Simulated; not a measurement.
# Ga4Bi2K2, a composed functional: a self-consistent calculation at fixed positions

Program: an electronic-structure code (development build), plane waves with its own PAW datasets. The cell is a known structure type with other elements put in, at an estimated volume. It was generated, and needn't be a real material.

## Input

Lengths are in Å, energies in eV and positions fractional. Keys for the starting density, mixing and convergence are left out.

```yaml
crystal:
  lattice:
    - [4.211252, 4.249996, 0.0]
    - [4.211252, -4.249996, 0.0]
    - [3.677296, 0.0, -5.271276]
  atoms:
    - { symbol: Ga, position: [0.538, 0.906, 0.726] }
    - { symbol: Ga, position: [0.094, 0.462, 0.774] }
    - { symbol: Ga, position: [0.462, 0.094, 0.274] }
    - { symbol: Ga, position: [0.906, 0.538, 0.226] }
    - { symbol: Bi, position: [0.1447, 0.8553, 0.75] }
    - { symbol: Bi, position: [0.8553, 0.1447, 0.25] }
    - { symbol: K, position: [0.6166, 0.3834, 0.75] }
    - { symbol: K, position: [0.3834, 0.6166, 0.25] }
kpoints:
  mp_grid: { grid: [4, 4, 4], shift: [0.0, 0.0, 0.5] }
magnetization:
  spin_polarized: false
scf:
  occupations: { method: methfessel_paxton, width: 0.1457 }
  lower_state_search: "off"
hamiltonian:
  pseudopotentials: { kind: paw }
  xc: { exchange: r2scan, correlation: pbesol }
basis:
  ecutwfc: 500
```

## Result

- Free energy: -43116.0510 eV per cell, -5389.5064 eV per atom (its zero depends on the PAW datasets)
- Energy extrapolated to zero smearing: -43116.0504 eV per cell
- Valence electrons: 100
- k-points at the start of the run: 20
- Spin: not polarised

Electrons near each atom are the smooth valence density's integral over a sphere (radii in Å: Ga 1.40, Bi 1.40, K 1.40). The spheres may overlap, only waves up to 11 Å⁻¹ are summed, and the values aren't ionic charges.

| Atom | Electrons |
|---|---|
| Ga 1 | 12.38 |
| Ga 2 | 12.38 |
| Ga 3 | 12.38 |
| Ga 4 | 12.38 |
| Bi 5 | 13.36 |
| Bi 6 | 13.36 |
| K 7 | 8.01 |
| K 8 | 8.01 |

Long-wave Fourier components of the smooth valence density, as its integral over the cell times exp(-iG·r), in electrons:

| h k l | d, Å | Re | Im |
|---|---|---|---|
| 0 1 0 | 5.361 | 0.90 | 0.00 |
| 1 0 0 | 5.361 | 0.90 | 0.00 |
| 0 1 1 | 5.040 | -22.1 | 0.00 |
| 1 0 1 | 5.040 | 22.1 | 0.00 |
| 1 -1 0 | 4.250 | -32.5 | 0.00 |
| 1 1 0 | 3.454 | -7.44 | 0.00 |
| 1 -1 1 | 3.309 | -0.29 | 0.00 |
| 1 -1 -1 | 3.309 | 0.29 | 0.00 |
| 1 1 2 | 3.130 | 2.64 | 0.00 |
| 0 1 -1 | 3.128 | 7.19 | 0.00 |
| 1 0 -1 | 3.128 | -7.19 | 0.00 |
| 0 2 1 | 2.984 | -48.9 | 0.00 |
| 2 0 1 | 2.984 | 48.9 | 0.00 |
| 0 1 2 | 2.937 | 4.34 | 0.00 |

This state isn't known to be the ground state.
